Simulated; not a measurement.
# Ba3Cr2F8, r2SCAN: a self-consistent calculation at fixed positions

Program: an electronic-structure code (development build), plane waves with its own PAW datasets. The cell is a known structure type with other elements put in, at an estimated volume. It was generated, and needn't be a real material.

## Input

Lengths are in Å, energies in eV and positions fractional. Keys for the starting density, mixing and convergence are left out.

```yaml
crystal:
  lattice:
    - [2.1872801, -2.33410986, -5.01645703]
    - [0.0, 3.19878588, -5.01645703]
    - [5.90431207, 2.33410986, 5.01645703]
  atoms:
    - { symbol: Ba, position: [0.0, 0.0, 0.0] }
    - { symbol: Ba, position: [0.20525, 0.20525, 0.61575] }
    - { symbol: Ba, position: [0.79475, 0.79475, 0.38425] }
    - { symbol: Cr, position: [0.40758, 0.40758, 0.22274] }
    - { symbol: Cr, position: [0.59242, 0.59242, 0.77726] }
    - { symbol: F, position: [0.3278, 0.3278, 0.9834] }
    - { symbol: F, position: [0.6722, 0.6722, 0.0166] }
    - { symbol: F, position: [0.2735, 0.2735, 0.3036] }
    - { symbol: F, position: [0.7566, 0.2735, 0.3036] }
    - { symbol: F, position: [0.2735, 0.7566, 0.3036] }
    - { symbol: F, position: [0.7265, 0.7265, 0.6964] }
    - { symbol: F, position: [0.7265, 0.2434, 0.6964] }
    - { symbol: F, position: [0.2434, 0.7265, 0.6964] }
kpoints:
  mp_grid: { grid: [4, 4, 3], shift: [0.5, 0.5, 0.5] }
magnetization:
  spin_polarized: false
scf:
  occupations: { method: fermi_dirac }
  lower_state_search: "off"
hamiltonian:
  pseudopotentials: { kind: paw }
  xc: r2scan
basis:
  ecutwfc: 500
```

## Result

- Free energy: -31142.8255 eV per cell, -2395.6020 eV per atom (its zero depends on the PAW datasets)
- Energy extrapolated to zero smearing: -31142.6740 eV per cell
- Valence electrons: 114
- k-points at the start of the run: 16
- Spin: not polarised

Electrons near each atom are the smooth valence density's integral over a sphere (radii in Å: Ba 1.40, Cr 1.40, F 0.96). The spheres may overlap, only waves up to 11 Å⁻¹ are summed, and the values aren't ionic charges.

| Atom | Electrons |
|---|---|
| Ba 1 | 7.31 |
| Ba 2 | 7.39 |
| Ba 3 | 7.39 |
| Cr 4 | 15.48 |
| Cr 5 | 15.48 |
| F 6 | 6.79 |
| F 7 | 6.79 |
| F 8 | 6.81 |
| F 9 | 6.81 |
| F 10 | 6.81 |
| F 11 | 6.81 |
| F 12 | 6.81 |
| F 13 | 6.81 |

Long-wave Fourier components of the smooth valence density, as its integral over the cell times exp(-iG·r), in electrons:

| h k l | d, Å | Re | Im |
|---|---|---|---|
| 0 0 1 | 7.326 | 0.49 | 0.00 |
| 1 0 0 | 5.016 | -19.2 | 0.00 |
| 0 1 0 | 5.016 | -19.2 | 0.00 |
| 1 1 -1 | 5.016 | -19.2 | 0.00 |
| 0 1 -1 | 4.665 | 10.6 | 0.00 |
| 1 0 -1 | 4.665 | 10.6 | 0.00 |
| 1 1 0 | 4.665 | 10.6 | 0.00 |
| 1 0 1 | 3.759 | -20.3 | 0.00 |
| 1 1 -2 | 3.759 | -20.3 | 0.00 |
| 0 1 1 | 3.759 | -20.3 | 0.00 |
| 0 0 2 | 3.663 | -30.4 | 0.00 |
| 1 1 1 | 3.344 | 19.5 | 0.00 |
| 0 1 -2 | 3.344 | 19.5 | 0.00 |
| 1 0 -2 | 3.344 | 19.5 | 0.00 |

This state isn't known to be the ground state.
